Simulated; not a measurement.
# MoKRb2F6, a composed functional: a self-consistent calculation at fixed positions

Program: an electronic-structure code (development build), plane waves with its own PAW datasets. The cell matches entry 1527539 of the Crystallography Open Database, at 1.029 times its volume per atom.

## Input

Lengths are in Å, energies in eV and positions fractional. Keys for the starting density, mixing and convergence are left out.

```yaml
crystal:
  lattice:
    - [0.0, 4.498246, 4.498246]
    - [4.498246, 0.0, 4.498246]
    - [4.498246, 4.498246, 0.0]
  atoms:
    - { symbol: Mo, position: [0.0, 0.0, 0.0] }
    - { symbol: K, position: [0.5, 0.5, 0.5] }
    - { symbol: Rb, position: [0.25, 0.25, 0.25] }
    - { symbol: Rb, position: [0.75, 0.75, 0.75] }
    - { symbol: F, position: [0.773, 0.227, 0.227] }
    - { symbol: F, position: [0.227, 0.773, 0.227] }
    - { symbol: F, position: [0.227, 0.773, 0.773] }
    - { symbol: F, position: [0.773, 0.227, 0.773] }
    - { symbol: F, position: [0.227, 0.227, 0.773] }
    - { symbol: F, position: [0.773, 0.773, 0.227] }
kpoints:
  mp_grid: { grid: [2, 2, 2], shift: [0, 0, 0] }
magnetization:
  spin_polarized: false
scf:
  occupations: { method: gaussian, width: 0.1865 }
hamiltonian:
  pseudopotentials: { kind: paw }
  xc:
    exchange: pbe
    correlation: pbe
    exx: { coeff: 0.122, omega: 0.303 }
basis:
  ecutwfc: 420
```

## Result

The hybrid ran on the mesh above. Its free energy and density were then corrected to a 4×4×4 mesh, by adding the change that a PBE run showed between the two meshes.

- Free energy: -17889.5241 eV per cell, -1788.9524 eV per atom (its zero depends on the PAW datasets)
- Valence electrons: 83
- k-points at the start of the run: 3
- Spin: not polarised

Electrons near each atom are the smooth valence density's integral over a sphere (radii in Å: Mo 1.40, K 1.40, Rb 1.40, F 0.96). The spheres may overlap, only waves up to 11 Å⁻¹ are summed, and the values aren't ionic charges.

| Atom | Electrons |
|---|---|
| Mo 1 | 12.86 |
| K 2 | 7.96 |
| Rb 3 | 7.44 |
| Rb 4 | 7.44 |
| F 5 | 6.74 |
| F 6 | 6.74 |
| F 7 | 6.74 |
| F 8 | 6.74 |
| F 9 | 6.74 |
| F 10 | 6.74 |

Long-wave Fourier components of the smooth valence density, as its integral over the cell times exp(-iG·r), in electrons:

| h k l | d, Å | Re | Im |
|---|---|---|---|
| 0 0 1 | 5.194 | 9.55 | 0.00 |
| 0 1 0 | 5.194 | 9.55 | 0.00 |
| 1 0 0 | 5.194 | 9.55 | 0.00 |
| 1 1 1 | 5.194 | 9.55 | 0.00 |
| 0 1 1 | 4.498 | 18.2 | 0.00 |
| 1 0 1 | 4.498 | 18.2 | 0.00 |
| 1 1 0 | 4.498 | 18.2 | 0.00 |
| 1 2 1 | 3.181 | 11.9 | 0.00 |
| 2 1 1 | 3.181 | 11.9 | 0.00 |
| 0 1 -1 | 3.181 | 11.9 | 0.00 |
| 1 0 -1 | 3.181 | 11.9 | 0.00 |
| 1 1 2 | 3.181 | 11.9 | 0.00 |
| 1 -1 0 | 3.181 | 11.9 | 0.00 |
| 0 1 2 | 2.712 | 0.89 | 0.00 |

This state isn't known to be the ground state.
